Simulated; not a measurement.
# Ni6Sn2, PBE: a self-consistent calculation at fixed positions

Program: an electronic-structure code (development build), plane waves with its own PAW datasets. The cell is a known structure type with other elements put in, then strained and with its atoms displaced. It was generated, and needn't be a real material.

## Input

Lengths are in Å, energies in eV and positions fractional. Keys for the starting density, mixing and convergence are left out.

```yaml
crystal:
  lattice:
    - [5.67572, 0.113643, 0.054644]
    - [-2.739442, 5.028906, -0.227122]
    - [0.044294, -0.187009, 4.663478]
  atoms:
    - { symbol: Ni, position: [0.871443, 0.690029, 0.270843] }
    - { symbol: Ni, position: [0.153604, 0.840189, 0.793995] }
    - { symbol: Ni, position: [0.364388, 0.157402, 0.216018] }
    - { symbol: Ni, position: [0.162028, 0.333071, 0.801562] }
    - { symbol: Ni, position: [0.756435, 0.139787, 0.235742] }
    - { symbol: Ni, position: [0.630582, 0.817009, 0.752079] }
    - { symbol: Sn, position: [0.363883, 0.67864, 0.274024] }
    - { symbol: Sn, position: [0.673135, 0.33138, 0.728317] }
kpoints:
  mp_grid: { grid: [4, 4, 4], shift: [0.5, 0.0, 0.5] }
magnetization:
  spin_polarized: false
scf:
  occupations: { method: fermi_dirac }
  lower_state_search: "off"
hamiltonian:
  pseudopotentials: { kind: paw }
  xc: pbe
basis:
  ecutwfc: 420
```

## Result

- Free energy: -47084.8585 eV per cell, -5885.6073 eV per atom (its zero depends on the PAW datasets)
- Energy extrapolated to zero smearing: -47084.6972 eV per cell
- Valence electrons: 136
- k-points at the start of the run: 32
- Spin: not polarised

Electrons near each atom are the smooth valence density's integral over a sphere (radii in Å: Ni 1.38, Sn 1.40). The spheres may overlap, only waves up to 11 Å⁻¹ are summed, and the values aren't ionic charges.

| Atom | Electrons |
|---|---|
| Ni 1 | 17.22 |
| Ni 2 | 17.28 |
| Ni 3 | 17.46 |
| Ni 4 | 17.21 |
| Ni 5 | 17.48 |
| Ni 6 | 17.34 |
| Sn 7 | 12.26 |
| Sn 8 | 12.18 |

Long-wave Fourier components of the smooth valence density, as its integral over the cell times exp(-iG·r), in electrons:

| h k l | d, Å | Re | Im |
|---|---|---|---|
| 0 1 0 | 5.071 | 10.2 | 3.80 |
| 1 0 0 | 5.038 | -4.69 | 1.92 |
| 1 -1 0 | 4.867 | -3.67 | -4.30 |
| 0 0 1 | 4.652 | 9.21 | -0.86 |
| 0 1 -1 | 3.573 | 11.0 | -0.30 |
| 1 -1 1 | 3.462 | -12.8 | 6.37 |
| 1 0 -1 | 3.453 | -9.20 | -15.3 |
| 1 0 1 | 3.383 | 14.7 | -3.69 |
| 0 1 1 | 3.299 | -2.64 | -11.4 |
| 1 -1 -1 | 3.271 | 14.8 | -6.29 |
| 1 1 0 | 2.957 | -12.2 | 8.57 |
| 1 -2 0 | 2.853 | -11.3 | -9.85 |
| 2 -1 0 | 2.836 | -5.67 | -17.7 |
| 1 1 -1 | 2.564 | -19.2 | -1.60 |

This state isn't known to be the ground state.
